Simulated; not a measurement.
# O2LiCr, a composed functional: a self-consistent calculation at fixed positions

Program: an electronic-structure code (development build), plane waves with its own PAW datasets. The cell is strained, with displaced atoms. It was generated, and needn't be a real material.

## Input

Lengths are in Å, energies in eV and positions fractional. Keys for the starting density, mixing and convergence are left out.

```yaml
crystal:
  lattice:
    - [2.898601, 0.0249, -0.061917]
    - [-1.427736, 2.398437, 0.051056]
    - [-0.117045, -1.568775, 4.761256]
  atoms:
    - { symbol: O, position: [0.282626, 0.495608, 0.715519] }
    - { symbol: O, position: [0.780416, 0.519192, 0.26664] }
    - { symbol: Li, position: [0.96151, 0.060926, 0.01338] }
    - { symbol: Cr, position: [0.597371, 0.037479, 0.51043], spin: 3.0 }
kpoints:
  mp_grid: { grid: [4, 5, 2], shift: [0, 0, 0] }
magnetization:
  spin_polarized: true
scf:
  occupations: { method: fermi_dirac, width: 0.0198 }
hamiltonian:
  pseudopotentials: { kind: paw }
  xc: { preset: r2scan0, exx: 0.143 }
basis:
  ecutwfc: 500
```

## Result

The hybrid ran on the mesh above. Its free energy and density were then corrected to a 7×8×4 mesh, by adding the change that an r2SCAN run showed between the two meshes.

- Free energy: -4727.7599 eV per cell, -1181.9400 eV per atom (its zero depends on the PAW datasets)
- Valence electrons: 29
- k-points at the start of the run: 22
- Spin: collinear
- Total spin moment of the cell: about 3.0 μB

Electrons near each atom are the smooth valence density's integral over a sphere (radii in Å: O 0.95, Li 1.40, Cr 1.40). The spheres may overlap, only waves up to 11 Å⁻¹ are summed, and the values aren't ionic charges. The spin moments are the program's own, from other spheres that don't overlap.

| Atom | Electrons | Spin moment, μB |
|---|---|---|
| O 1 | 5.91 | 0.06 |
| O 2 | 5.84 | 0.05 |
| Li 3 | 3.68 | 0.00 |
| Cr 4 | 14.62 | 2.27 |

Long-wave Fourier components of the smooth valence density, as the integral over the cell of the density times exp(-iG·r), in electrons:

| h k l | d, Å | Re | Im |
|---|---|---|---|
| 0 0 1 | 4.771 | -10.9 | 0.42 |
| 1 0 0 | 2.454 | -5.02 | 5.04 |
| 1 -1 0 | 2.446 | -5.49 | 3.86 |
| 0 0 2 | 2.385 | 2.31 | -2.13 |
| 1 0 -1 | 2.384 | 1.04 | -1.67 |
| 0 1 -1 | 2.370 | -5.47 | 0.77 |
| 1 -1 1 | 2.297 | 1.03 | -1.73 |
| 0 1 0 | 2.296 | 1.65 | -2.07 |
| 1 -1 -1 | 2.073 | 13.9 | -2.40 |
| 1 0 1 | 2.024 | 12.8 | -4.85 |
| 0 1 -2 | 1.984 | 13.8 | -1.93 |
| 1 0 -2 | 1.911 | -2.51 | 2.99 |
| 0 1 1 | 1.859 | -3.30 | 1.18 |
| 1 -1 2 | 1.827 | -2.68 | 3.50 |

This state isn't known to be the ground state. The atoms' spin moments are those before the correction to the finer mesh. A hybrid can settle in a wrong state on a partly filled d or f shell, so these values are doubtful.
